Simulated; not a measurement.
# S8CuFeCr4, r2SCAN: a self-consistent calculation at fixed positions

Program: an electronic-structure code (development build), plane waves with its own PAW datasets. The cell is strained, with displaced atoms. It was generated, and needn't be a real material. It carries a charge of -2 e.

## Input

Lengths are in Å, energies in eV and positions fractional. Keys for the starting density, mixing and convergence are left out.

```yaml
crystal:
  lattice:
    - [-0.001896, 4.890811, 4.919696]
    - [4.909767, 0.005422, 4.912378]
    - [4.919235, 4.892961, -0.004046]
  atoms:
    - { symbol: S, position: [0.581174, 0.639954, 0.620529] }
    - { symbol: S, position: [0.185949, 0.618071, 0.596769] }
    - { symbol: S, position: [0.62054, 0.593168, 0.168135] }
    - { symbol: S, position: [0.632363, 0.168902, 0.582549] }
    - { symbol: S, position: [0.158245, 0.1269, 0.105369] }
    - { symbol: S, position: [0.614397, 0.122664, 0.134658] }
    - { symbol: S, position: [0.15174, 0.131864, 0.584565] }
    - { symbol: S, position: [0.132417, 0.629798, 0.127625] }
    - { symbol: Cu, position: [0.744271, 0.751582, 0.766575] }
    - { symbol: Fe, position: [0.996298, 0.011227, 0.014469] }
    - { symbol: Cr, position: [0.39442, 0.368699, 0.358754] }
    - { symbol: Cr, position: [0.857323, 0.392427, 0.365304] }
    - { symbol: Cr, position: [0.368614, 0.390176, 0.844041] }
    - { symbol: Cr, position: [0.396885, 0.874552, 0.362088] }
kpoints:
  mp_grid: { grid: [3, 3, 3], shift: [0.0, 0.0, 0.0] }
magnetization:
  spin_polarized: false
scf:
  occupations: { method: gaussian, width: 0.0143 }
  lower_state_search: "off"
hamiltonian:
  pseudopotentials: { kind: paw }
  xc: r2scan
total_charge: -2
basis:
  ecutwfc: 500
```

## Result

- Free energy: -31878.0320 eV per cell, -2277.0023 eV per atom (its zero depends on the PAW datasets)
- Energy extrapolated to zero smearing: -31878.0312 eV per cell
- Valence electrons: 141
- k-points at the start of the run: 14
- Spin: not polarised

Electrons near each atom are the smooth valence density's integral over a sphere (radii in Å: S 1.32, Cu 1.40, Fe 1.40, Cr 1.40). The spheres may overlap, only waves up to 11 Å⁻¹ are summed, and the values aren't ionic charges.

| Atom | Electrons |
|---|---|
| S 1 | 5.65 |
| S 2 | 5.69 |
| S 3 | 5.80 |
| S 4 | 5.67 |
| S 5 | 5.65 |
| S 6 | 5.65 |
| S 7 | 5.51 |
| S 8 | 5.54 |
| Cu 9 | 18.58 |
| Fe 10 | 16.20 |
| Cr 11 | 13.89 |
| Cr 12 | 13.75 |
| Cr 13 | 13.83 |
| Cr 14 | 13.96 |

Long-wave Fourier components of the smooth valence density, as the integral over the cell of the density times exp(-iG·r), in electrons:

| h k l | d, Å | Re | Im |
|---|---|---|---|
| 0 0 1 | 5.673 | -3.95 | -5.12 |
| 1 0 0 | 5.669 | -10.4 | -0.18 |
| 1 1 1 | 5.667 | -7.30 | -1.46 |
| 0 1 0 | 5.658 | -5.68 | -0.74 |
| 1 1 0 | 4.918 | -0.26 | -1.17 |
| 0 1 1 | 4.915 | -1.46 | -0.29 |
| 1 0 1 | 4.889 | 5.79 | 0.79 |
| 1 0 -1 | 3.481 | 27.7 | 0.47 |
| 1 2 1 | 3.473 | 27.6 | -2.32 |
| 1 1 2 | 3.469 | 28.0 | -9.30 |
| 2 1 1 | 3.469 | 28.4 | -3.29 |
| 0 1 -1 | 3.466 | 28.8 | 3.31 |
| 1 -1 0 | 3.464 | 27.8 | 0.82 |
| 2 1 0 | 2.966 | 24.7 | -25.5 |

This state isn't known to be the ground state. Spin polarisation was switched off, and a magnetic state may lie much lower.
